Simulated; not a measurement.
# Cd2V4O8, a composed functional: a self-consistent calculation at fixed positions

Program: an electronic-structure code (development build), plane waves with its own PAW datasets. The cell is a slab in vacuum. It was generated, and needn't be a real material.

## Input

Lengths are in Å, energies in eV and positions fractional. Keys for the starting density, mixing and convergence are left out.

```yaml
crystal:
  lattice:
    - [6.010736, 0.0, 0.0]
    - [3.085247, -5.135607, 0.0]
    - [0.0, 0.0, 20.97902463]
  atoms:
    - { symbol: Cd, position: [0.161176, 0.161012, 0.48761412] }
    - { symbol: Cd, position: [0.498905, 0.496783, 0.54722306] }
    - { symbol: V, position: [0.647894, 0.669449, 0.40776533] }
    - { symbol: V, position: [0.668117, 0.137259, 0.4051666] }
    - { symbol: V, position: [0.83291, 0.829102, 0.52254568] }
    - { symbol: V, position: [0.167453, 0.646473, 0.40793212] }
    - { symbol: O, position: [0.679122, 0.697617, 0.5786137] }
    - { symbol: O, position: [0.988575, 0.551646, 0.46210846] }
    - { symbol: O, position: [0.491217, 0.494371, 0.44312811] }
    - { symbol: O, position: [0.509095, 0.991812, 0.45718112] }
    - { symbol: O, position: [0.70647, 0.12916, 0.58707545] }
    - { symbol: O, position: [0.943137, 0.958533, 0.46391797] }
    - { symbol: O, position: [0.090033, 0.712862, 0.57690671] }
    - { symbol: O, position: [0.129741, 0.189373, 0.5948334] }
kpoints:
  mp_grid: { grid: [4, 4, 1], shift: [0.0, 0.5, 0.0] }
magnetization:
  spin_polarized: false
scf:
  occupations: { method: fermi_dirac, width: 0.0686 }
  lower_state_search: "off"
hamiltonian:
  pseudopotentials: { kind: paw }
  xc: { exchange: rpw86, correlation: lda }
efield:
  axis: 3
  dipole_correction: true
basis:
  ecutwfc: 420
```

## Result

- Free energy: -33184.4722 eV per cell, -2370.3194 eV per atom (its zero depends on the PAW datasets)
- Energy extrapolated to zero smearing: -33184.3173 eV per cell
- Valence electrons: 140
- k-points at the start of the run: 8
- Spin: not polarised

Electrons near each atom are the smooth valence density's integral over a sphere (radii in Å: Cd 1.40, V 1.40, O 0.95). The spheres may overlap, only waves up to 11 Å⁻¹ are summed, and the values aren't ionic charges.

| Atom | Electrons |
|---|---|
| Cd 1 | 19.07 |
| Cd 2 | 18.90 |
| V 3 | 12.43 |
| V 4 | 12.58 |
| V 5 | 13.85 |
| V 6 | 12.83 |
| O 7 | 5.52 |
| O 8 | 5.85 |
| O 9 | 5.85 |
| O 10 | 5.86 |
| O 11 | 5.45 |
| O 12 | 5.90 |
| O 13 | 5.57 |
| O 14 | 5.23 |

Long-wave Fourier components of the smooth valence density, as its integral over the cell times exp(-iG·r), in electrons:

| h k l | d, Å | Re | Im |
|---|---|---|---|
| 0 0 1 | 20.979 | -127 | -9.37 |
| 0 0 2 | 10.489 | 92.3 | 14.4 |
| 0 0 3 | 6.993 | -48.1 | -13.4 |
| 0 0 4 | 5.245 | 7.73 | 7.69 |
| 1 1 0 | 5.223 | 4.81 | 10.7 |
| 1 0 0 | 5.152 | -4.79 | 9.09 |
| 0 1 0 | 5.136 | -4.65 | 9.28 |
| 1 1 1 | 5.068 | 0.44 | -6.92 |
| 1 1 -1 | 5.068 | -7.84 | -10.4 |
| 1 0 1 | 5.004 | 4.97 | -5.12 |
| 1 0 -1 | 5.004 | 1.96 | -8.98 |
| 0 1 1 | 4.988 | 7.40 | -8.03 |
| 0 1 -1 | 4.988 | -0.05 | -7.45 |
| 1 1 2 | 4.675 | -5.31 | -0.75 |

This state isn't known to be the ground state.
